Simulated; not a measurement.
# Cr2OBr2, r2SCAN +U: a self-consistent calculation at fixed positions

Program: an electronic-structure code (development build), plane waves with its own PAW datasets. The cell is a crystal's, with a point defect. It was generated, and needn't be a real material.

## Input

Lengths are in Å, energies in eV and positions fractional. Keys for the starting density, mixing and convergence are left out.

```yaml
crystal:
  lattice:
    - [3.733413, -0.040112, 0.027147]
    - [-0.03356, 3.155398, -0.008561]
    - [0.058749, -0.022145, 8.243489]
  atoms:
    - { symbol: Cr, position: [0.253306, 0.25978, 0.097049], spin: 3.0 }
    - { symbol: Cr, position: [0.735685, 0.778038, 0.889054], spin: -3.0 }
    - { symbol: O, position: [0.227104, 0.755739, 0.954925] }
    - { symbol: Br, position: [0.241074, 0.753376, 0.32754] }
    - { symbol: Br, position: [0.721975, 0.272023, 0.664257] }
kpoints:
  mp_grid: { grid: [5, 6, 3], shift: [0.5, 0.0, 0.0] }
magnetization:
  spin_polarized: true
scf:
  occupations: { method: fermi_dirac }
hamiltonian:
  pseudopotentials: { kind: paw }
  xc: r2scan
  hubbard:
    projectors: all-electron-ortho-atomic
    sites: [{ species: Cr, l: d, u_eff: 4.11 }]
    double_counting: amf
basis:
  ecutwfc: 500
```

## Result

- Free energy: -12926.3586 eV per cell, -2585.2717 eV per atom (its zero depends on the PAW datasets)
- Energy extrapolated to zero smearing: -12926.3574 eV per cell
- Valence electrons: 48
- k-points at the start of the run: 46
- Spin: collinear
- Total spin moment of the cell: about 0.0 μB

Electrons near each atom are the smooth valence density's integral over a sphere (radii in Å: Cr 1.40, O 0.95, Br 1.40). The spheres may overlap, only waves up to 11 Å⁻¹ are summed, and the values aren't ionic charges. The spin moments are the program's own, from other spheres that don't overlap.

| Atom | Electrons | Spin moment, μB |
|---|---|---|
| Cr 1 | 13.49 | 0.09 |
| Cr 2 | 13.58 | -0.13 |
| O 3 | 5.86 | 0.03 |
| Br 4 | 6.21 | 0.01 |
| Br 5 | 6.21 | -0.08 |

Long-wave Fourier components of the smooth valence density, as its integral over the cell times exp(-iG·r), in electrons:

| h k l | d, Å | Re | Im |
|---|---|---|---|
| 0 0 1 | 8.243 | 20.1 | 2.38 |
| 0 0 2 | 4.121 | 5.39 | 3.07 |
| 1 0 0 | 3.732 | -0.93 | -5.08 |
| 1 0 1 | 3.419 | -17.0 | -6.25 |
| 1 0 -1 | 3.382 | 16.8 | -4.29 |
| 0 1 0 | 3.155 | 0.91 | 4.47 |
| 0 1 -1 | 2.951 | 8.56 | 2.72 |
| 0 1 1 | 2.941 | -6.35 | 4.74 |
| 1 0 2 | 2.787 | -10.3 | -4.66 |
| 0 0 3 | 2.748 | 1.03 | 2.70 |
| 1 0 -2 | 2.747 | 11.2 | -4.98 |
| 0 1 -2 | 2.511 | 21.4 | -0.54 |
| 0 1 2 | 2.499 | -20.6 | 3.90 |
| 1 -1 0 | 2.435 | 8.61 | 1.10 |

This state isn't known to be the ground state.
